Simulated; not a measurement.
# Se8Lu4Hg2, a composed functional: a self-consistent calculation at fixed positions

Program: an electronic-structure code (development build), plane waves with its own PAW datasets. The cell is a known structure type with other elements put in, at an estimated volume, with no exact symmetry. It was generated, and needn't be a real material.

## Input

Lengths are in Å, energies in eV and positions fractional. Keys for the starting density, mixing and convergence are left out.

```yaml
crystal:
  lattice:
    - [0.00822233, 5.80943765, 5.80028732]
    - [5.78069143, 0.00944271, 5.79906694]
    - [5.78587629, 5.81340213, 0.00425785]
  atoms:
    - { symbol: Se, position: [0.346403, 0.368961, 0.401358] }
    - { symbol: Se, position: [0.407212, 0.912011, 0.879606] }
    - { symbol: Se, position: [0.388908, 0.425967, 0.850055] }
    - { symbol: Se, position: [0.92727, 0.353974, 0.869951] }
    - { symbol: Se, position: [0.878049, 0.371591, 0.375358] }
    - { symbol: Se, position: [0.903125, 0.860409, 0.843269] }
    - { symbol: Se, position: [0.403634, 0.862208, 0.317036] }
    - { symbol: Se, position: [0.873666, 0.861982, 0.406359] }
    - { symbol: Lu, position: [0.622276, 0.601738, 0.625544] }
    - { symbol: Lu, position: [0.131206, 0.602526, 0.593145] }
    - { symbol: Lu, position: [0.617974, 0.649932, 0.100812] }
    - { symbol: Lu, position: [0.658299, 0.11561, 0.618699] }
    - { symbol: Hg, position: [0.00568, 0.969891, 0.01618] }
    - { symbol: Hg, position: [0.275936, 0.247591, 0.202933] }
kpoints:
  mp_grid: { grid: [3, 3, 3], shift: [0.0, 0.5, 0.5] }
magnetization:
  spin_polarized: false
scf:
  occupations: { method: fermi_dirac }
  lower_state_search: "off"
hamiltonian:
  pseudopotentials: { kind: paw }
  xc: { exchange: { slater: 0.73, rpbe: 0.27 }, correlation: pbe }
basis:
  ecutwfc: 420
```

## Result

- Free energy: -128129.5688 eV per cell, -9152.1121 eV per atom (its zero depends on the PAW datasets)
- Energy extrapolated to zero smearing: -128129.5657 eV per cell
- Valence electrons: 268
- k-points at the start of the run: 14
- Spin: not polarised

Electrons near each atom are the smooth valence density's integral over a sphere (radii in Å: Se 1.40, Lu 1.40, Hg 1.40). The spheres may overlap, only waves up to 11 Å⁻¹ are summed, and the values aren't ionic charges.

| Atom | Electrons |
|---|---|
| Se 1 | 15.10 |
| Se 2 | 15.12 |
| Se 3 | 15.27 |
| Se 4 | 15.02 |
| Se 5 | 15.03 |
| Se 6 | 15.05 |
| Se 7 | 15.13 |
| Se 8 | 15.14 |
| Lu 9 | 22.87 |
| Lu 10 | 23.01 |
| Lu 11 | 22.95 |
| Lu 12 | 22.87 |
| Hg 13 | 18.58 |
| Hg 14 | 18.66 |

Long-wave Fourier components of the smooth valence density, as its integral over the cell times exp(-iG·r), in electrons:

| h k l | d, Å | Re | Im |
|---|---|---|---|
| 1 1 1 | 6.699 | -23.9 | -21.6 |
| 0 0 1 | 6.693 | -13.3 | 16.0 |
| 1 0 0 | 6.687 | -12.7 | 12.7 |
| 0 1 0 | 6.685 | -16.1 | 17.6 |
| 1 0 1 | 5.807 | -15.5 | -5.12 |
| 1 1 0 | 5.798 | -5.58 | 5.28 |
| 0 1 1 | 5.779 | 14.9 | -1.66 |
| 2 1 1 | 4.105 | 31.0 | -17.8 |
| 1 1 2 | 4.101 | 24.2 | 9.39 |
| 0 1 -1 | 4.101 | 31.7 | 11.2 |
| 1 2 1 | 4.094 | 24.7 | -15.7 |
| 1 0 -1 | 4.092 | 25.2 | -12.0 |
| 1 -1 0 | 4.091 | 30.9 | 13.8 |
| 2 1 2 | 3.503 | 61.5 | -24.1 |

This state isn't known to be the ground state.
